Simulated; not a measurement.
# K4Si2F12Tl2Au6Rb4, r2SCAN: a self-consistent calculation at fixed positions

Program: an electronic-structure code (development build), plane waves with its own PAW datasets. The cell is a stack of two films. It was generated, and needn't be a real material.

## Input

Lengths are in Å, energies in eV and positions fractional. Keys for the starting density, mixing and convergence are left out.

```yaml
crystal:
  lattice:
    - [8.647728, 0.00796, -0.014645]
    - [-0.005789, -6.294086, 0.025763]
    - [-0.02147, -0.051936, 12.653237]
  atoms:
    - { symbol: K, position: [0.719985, 0.801167, 0.170655] }
    - { symbol: K, position: [0.199316, 0.316089, 0.354184] }
    - { symbol: K, position: [0.231196, 0.84456, 0.155907] }
    - { symbol: K, position: [0.713616, 0.320651, 0.346355] }
    - { symbol: Si, position: [0.474062, 0.314325, 0.154161] }
    - { symbol: Si, position: [0.96373, 0.826961, 0.361332] }
    - { symbol: F, position: [0.974228, 0.033111, 0.035894] }
    - { symbol: F, position: [0.474521, 0.53464, 0.237284] }
    - { symbol: F, position: [0.473939, 0.538999, 0.069717] }
    - { symbol: F, position: [0.98432, 0.030403, 0.262547] }
    - { symbol: F, position: [0.466603, 0.131943, 0.082809] }
    - { symbol: F, position: [0.984176, 0.655087, 0.276487] }
    - { symbol: F, position: [0.972805, 0.614101, 0.037294] }
    - { symbol: F, position: [0.476583, 0.086983, 0.237676] }
    - { symbol: F, position: [0.684707, 0.309445, 0.1587] }
    - { symbol: F, position: [0.183753, 0.841871, 0.353469] }
    - { symbol: F, position: [0.288108, 0.336394, 0.157376] }
    - { symbol: F, position: [0.777737, 0.820345, 0.354876] }
    - { symbol: Tl, position: [0.481889, 0.445096, 0.641651] }
    - { symbol: Tl, position: [0.339019, 0.453369, 0.884341] }
    - { symbol: Au, position: [0.701429, 0.14289, 0.638166] }
    - { symbol: Au, position: [0.685039, 0.72234, 0.640437] }
    - { symbol: Au, position: [0.122139, 0.747306, 0.893813] }
    - { symbol: Au, position: [0.130408, 0.141796, 0.884721] }
    - { symbol: Au, position: [0.902202, 0.932278, 0.519654] }
    - { symbol: Au, position: [0.910718, 0.931628, 0.76482] }
    - { symbol: Rb, position: [0.281819, 0.915526, 0.638379] }
    - { symbol: Rb, position: [0.542395, 0.954974, 0.890457] }
    - { symbol: Rb, position: [0.03688, 0.427356, 0.638975] }
    - { symbol: Rb, position: [0.746741, 0.433688, 0.897028] }
kpoints:
  mp_grid: { grid: [2, 3, 2], shift: [0.0, 0.5, 0.0] }
magnetization:
  spin_polarized: false
scf:
  occupations: { method: gaussian, width: 0.0244 }
  lower_state_search: "off"
hamiltonian:
  pseudopotentials: { kind: paw }
  xc: r2scan
basis:
  ecutwfc: 500
```

## Result

- Free energy: -132193.0221 eV per cell, -4406.4341 eV per atom (its zero depends on the PAW datasets)
- Energy extrapolated to zero smearing: -132193.0221 eV per cell
- Valence electrons: 304
- k-points at the start of the run: 8
- Spin: not polarised

Electrons near each atom are the smooth valence density's integral over a sphere (radii in Å: K 1.40, Si 1.40, F 0.96, Tl 1.40, Au 1.40, Rb 1.40). The spheres may overlap, only waves up to 11 Å⁻¹ are summed, and the values aren't ionic charges.

| Atom | Electrons |
|---|---|
| K 1 | 7.84 |
| K 2 | 7.80 |
| K 3 | 7.82 |
| K 4 | 7.84 |
| Si 5 | 8.53 |
| Si 6 | 7.01 |
| F 7 | 6.64 |
| F 8 | 6.81 |
| F 9 | 6.80 |
| F 10 | 6.77 |
| F 11 | 6.98 |
| F 12 | 6.89 |
| F 13 | 6.65 |
| F 14 | 6.81 |
| F 15 | 6.77 |
| F 16 | 6.75 |
| F 17 | 6.87 |
| F 18 | 6.88 |
| Tl 19 | 11.47 |
| Tl 20 | 11.36 |
| Au 21 | 17.95 |
| Au 22 | 18.00 |
| Au 23 | 17.91 |
| Au 24 | 17.90 |
| Au 25 | 18.07 |
| Au 26 | 17.87 |
| Rb 27 | 7.47 |
| Rb 28 | 7.47 |
| Rb 29 | 7.47 |
| Rb 30 | 7.46 |

Long-wave Fourier components of the smooth valence density, as its integral over the cell times exp(-iG·r), in electrons:

| h k l | d, Å | Re | Im |
|---|---|---|---|
| 0 0 1 | 12.653 | 15.0 | 20.1 |
| 1 0 0 | 8.648 | 22.7 | 16.1 |
| 1 0 -1 | 7.151 | 8.42 | -57.3 |
| 1 0 1 | 7.128 | -14.4 | -30.9 |
| 0 0 2 | 6.326 | -28.8 | -15.4 |
| 0 1 0 | 6.294 | 30.7 | 15.2 |
| 0 1 1 | 5.654 | -20.4 | 3.33 |
| 0 1 -1 | 5.617 | -7.49 | -20.4 |
| 1 0 -2 | 5.114 | -29.4 | -54.0 |
| 1 0 2 | 5.098 | 51.4 | 41.4 |
| 1 -1 0 | 5.093 | 53.3 | -16.9 |
| 1 1 0 | 5.084 | 33.5 | 49.6 |
| 1 -1 -1 | 4.739 | 11.8 | -27.1 |
| 1 1 1 | 4.725 | 1.83 | 0.34 |

This state isn't known to be the ground state.
